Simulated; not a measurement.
# Co2C2O6, r2SCAN: a self-consistent calculation at fixed positions

Program: an electronic-structure code (development build), plane waves with its own PAW datasets. The cell is strained, with displaced atoms. It was generated, and needn't be a real material.

## Input

Lengths are in Å, energies in eV and positions fractional. Keys for the starting density, mixing and convergence are left out.

```yaml
crystal:
  lattice:
    - [4.675763, 0.015475, 0.052996]
    - [-2.324479, 4.154362, -0.063651]
    - [0.047766, -2.820629, 5.02232]
  atoms:
    - { symbol: Co, position: [0.021451, 0.013624, 0.013849] }
    - { symbol: Co, position: [0.494166, 0.987792, 0.499809] }
    - { symbol: C, position: [0.247189, 0.494908, 0.747269] }
    - { symbol: C, position: [0.754318, 0.512145, 0.25462] }
    - { symbol: O, position: [0.977362, 0.230226, 0.747027] }
    - { symbol: O, position: [0.542711, 0.509452, 0.743338] }
    - { symbol: O, position: [0.237261, 0.772453, 0.742072] }
    - { symbol: O, position: [0.010576, 0.783274, 0.241789] }
    - { symbol: O, position: [0.472112, 0.498775, 0.258839] }
    - { symbol: O, position: [0.770729, 0.229449, 0.249523] }
kpoints:
  mp_grid: { grid: [5, 5, 4], shift: [0.0, 0.5, 0.0] }
magnetization:
  spin_polarized: false
scf:
  occupations: { method: fermi_dirac }
  lower_state_search: "off"
hamiltonian:
  pseudopotentials: { kind: paw }
  xc: r2scan
basis:
  ecutwfc: 500
```

## Result

- Free energy: -14172.3341 eV per cell, -1417.2334 eV per atom (its zero depends on the PAW datasets)
- Energy extrapolated to zero smearing: -14172.1917 eV per cell
- Valence electrons: 78
- k-points at the start of the run: 51
- Spin: not polarised

Electrons near each atom are the smooth valence density's integral over a sphere (radii in Å: Co 1.39, C 1.06, O 0.95). The spheres may overlap, only waves up to 11 Å⁻¹ are summed, and the values aren't ionic charges.

| Atom | Electrons |
|---|---|
| Co 1 | 16.50 |
| Co 2 | 16.30 |
| C 3 | 5.46 |
| C 4 | 5.56 |
| O 5 | 5.95 |
| O 6 | 5.86 |
| O 7 | 5.88 |
| O 8 | 5.95 |
| O 9 | 5.97 |
| O 10 | 5.84 |

Long-wave Fourier components of the smooth valence density, as the integral over the cell of the density times exp(-iG·r), in electrons:

| h k l | d, Å | Re | Im |
|---|---|---|---|
| 0 0 1 | 4.996 | -0.80 | -1.29 |
| 0 1 -1 | 4.029 | 0.80 | -0.59 |
| 1 0 0 | 3.955 | 1.25 | -1.56 |
| 1 -1 0 | 3.894 | 0.86 | -0.10 |
| 1 -1 1 | 3.616 | 16.4 | -3.55 |
| 0 1 0 | 3.610 | 15.4 | 0.16 |
| 1 0 -1 | 3.572 | 16.3 | 0.24 |
| 0 1 -2 | 2.810 | 32.9 | 2.10 |
| 1 0 1 | 2.777 | 33.4 | -2.19 |
| 1 -1 -1 | 2.716 | 31.7 | 0.53 |
| 0 0 2 | 2.498 | -3.82 | -2.76 |
| 1 -1 2 | 2.446 | -1.25 | -1.66 |
| 0 1 1 | 2.412 | 0.20 | -2.98 |
| 1 0 -2 | 2.405 | -0.69 | 0.12 |

This state isn't known to be the ground state. Spin polarisation was switched off, and a magnetic state may lie much lower.
